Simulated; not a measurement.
# IF6Zn, a composed functional: a self-consistent calculation at fixed positions

Program: an electronic-structure code (development build), plane waves with its own PAW datasets. The cell is a known structure type with other elements put in, then strained and with its atoms displaced. It was generated, and needn't be a real material.

## Input

Lengths are in Å, energies in eV and positions fractional. Keys for the starting density, mixing and convergence are left out.

```yaml
crystal:
  lattice:
    - [2.550453, 4.545865, 0.005112]
    - [-2.73233, 4.650872, -0.028651]
    - [0.091192, -3.077879, 4.951519]
  atoms:
    - { symbol: I, position: [0.498363, 0.561995, 0.525343] }
    - { symbol: F, position: [0.242515, 0.591522, 0.733998] }
    - { symbol: F, position: [0.889478, 0.224251, 0.759459] }
    - { symbol: F, position: [0.674837, 0.922164, 0.802975] }
    - { symbol: F, position: [0.764752, 0.334492, 0.214363] }
    - { symbol: F, position: [0.083349, 0.786013, 0.252331] }
    - { symbol: F, position: [0.363826, 0.10821, 0.260327] }
    - { symbol: Zn, position: [0.994983, 0.974722, 0.991836] }
kpoints:
  mp_grid: { grid: [4, 4, 4], shift: [0.5, 0.5, 0.5] }
magnetization:
  spin_polarized: false
scf:
  occupations: { method: fermi_dirac }
  lower_state_search: "off"
hamiltonian:
  pseudopotentials: { kind: paw }
  xc: { exchange: r2scan, correlation: pbe }
basis:
  ecutwfc: 500
```

## Result

- Free energy: -15704.4211 eV per cell, -1963.0526 eV per atom (its zero depends on the PAW datasets)
- Energy extrapolated to zero smearing: -15704.3514 eV per cell
- Valence electrons: 71
- k-points at the start of the run: 32
- Spin: not polarised

Electrons near each atom are the smooth valence density's integral over a sphere (radii in Å: I 1.40, F 0.96, Zn 1.40). The spheres may overlap, only waves up to 11 Å⁻¹ are summed, and the values aren't ionic charges.

| Atom | Electrons |
|---|---|
| I 1 | 14.58 |
| F 2 | 6.70 |
| F 3 | 6.67 |
| F 4 | 6.88 |
| F 5 | 6.71 |
| F 6 | 6.69 |
| F 7 | 6.66 |
| Zn 8 | 12.77 |

Long-wave Fourier components of the smooth valence density, as its integral over the cell times exp(-iG·r), in electrons:

| h k l | d, Å | Re | Im |
|---|---|---|---|
| 0 0 1 | 4.943 | -0.17 | 2.24 |
| 0 1 0 | 4.427 | 2.59 | 2.97 |
| 1 1 -1 | 4.396 | 1.95 | 3.61 |
| 1 0 0 | 4.317 | 1.42 | 1.92 |
| 0 1 -1 | 3.968 | 25.1 | -0.33 |
| 1 1 0 | 3.898 | 25.7 | 1.99 |
| 1 0 -1 | 3.834 | 25.0 | 5.51 |
| 1 1 -2 | 2.892 | 14.1 | 1.76 |
| 0 1 1 | 2.882 | 14.4 | -5.68 |
| 1 0 1 | 2.874 | 13.1 | 3.51 |
| 1 2 -1 | 2.697 | 1.99 | -3.16 |
| 1 -1 0 | 2.640 | 4.13 | 3.89 |
| 2 1 -1 | 2.606 | -0.24 | 0.44 |
| 0 1 -2 | 2.517 | -1.83 | -1.69 |

This state isn't known to be the ground state.
